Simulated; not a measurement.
# Cl6Cs2Pd2, a composed functional: a self-consistent calculation at fixed positions

Program: an electronic-structure code (development build), plane waves with its own PAW datasets. The cell is a known structure type with other elements put in, then strained and with its atoms displaced. It was generated, and needn't be a real material.

## Input

Lengths are in Å, energies in eV and positions fractional. Keys for the starting density, mixing and convergence are left out.

```yaml
crystal:
  lattice:
    - [0.000378, 7.200828, 0.001406]
    - [7.197793, 0.000378, -0.002677]
    - [3.601092, 3.599549, -5.39291]
  atoms:
    - { symbol: Cl, position: [0.179493, 0.19899, 0.020406] }
    - { symbol: Cl, position: [0.214281, 0.79994, 0.000251] }
    - { symbol: Cl, position: [0.802789, 0.792351, 0.977724] }
    - { symbol: Cl, position: [0.807109, 0.226029, 0.981411] }
    - { symbol: Cs, position: [0.747861, 0.249787, 0.493763] }
    - { symbol: Cs, position: [0.25611, 0.737701, 0.484994] }
    - { symbol: Pd, position: [0.507371, 0.500021, 0.965313] }
    - { symbol: Pd, position: [0.990493, 0.976501, 0.000738] }
    - { symbol: Cl, position: [0.313821, 0.275493, 0.408318] }
    - { symbol: Cl, position: [0.721561, 0.703562, 0.583289] }
kpoints:
  mp_grid: { grid: [3, 3, 4], shift: [0.5, 0.5, 0.0] }
magnetization:
  spin_polarized: false
scf:
  occupations: { method: fermi_dirac }
  lower_state_search: "off"
hamiltonian:
  pseudopotentials: { kind: paw }
  xc:
    exchange: { pbe: { weight: 1.0, kappa: 0.885, mu: 0.2576 } }
    correlation: pbe
basis:
  ecutwfc: 420
```

## Result

- Free energy: -31961.8322 eV per cell, -3196.1832 eV per atom (its zero depends on the PAW datasets)
- Energy extrapolated to zero smearing: -31961.7583 eV per cell
- Valence electrons: 96
- k-points at the start of the run: 19
- Spin: not polarised

Electrons near each atom are the smooth valence density's integral over a sphere (radii in Å: Cl 1.28, Cs 1.40, Pd 1.40). The spheres may overlap, only waves up to 11 Å⁻¹ are summed, and the values aren't ionic charges.

| Atom | Electrons |
|---|---|
| Cl 1 | 6.33 |
| Cl 2 | 6.46 |
| Cl 3 | 6.52 |
| Cl 4 | 6.31 |
| Cs 5 | 6.69 |
| Cs 6 | 6.69 |
| Pd 7 | 17.26 |
| Pd 8 | 18.16 |
| Cl 9 | 6.22 |
| Cl 10 | 6.43 |

Long-wave Fourier components of the smooth valence density, as its integral over the cell times exp(-iG·r), in electrons:

| h k l | d, Å | Re | Im |
|---|---|---|---|
| 1 0 0 | 5.990 | 4.14 | 2.04 |
| 0 1 1 | 5.989 | 2.56 | -1.43 |
| 1 0 1 | 5.987 | 2.82 | -1.36 |
| 0 1 0 | 5.985 | 2.81 | 1.92 |
| 0 0 1 | 5.392 | 31.1 | 2.88 |
| 1 1 1 | 5.091 | 30.8 | 2.49 |
| 1 -1 0 | 5.090 | 30.9 | -3.22 |
| 1 -1 -1 | 3.703 | 28.4 | -3.57 |
| 1 1 2 | 3.702 | 26.8 | 7.88 |
| 1 1 0 | 3.701 | 28.7 | 0.81 |
| 1 -1 1 | 3.700 | 27.7 | 2.07 |
| 2 0 1 | 3.600 | 28.1 | 1.55 |
| 0 2 1 | 3.599 | 26.5 | 9.45 |
| 0 1 2 | 3.217 | 9.12 | -2.82 |

This state isn't known to be the ground state.
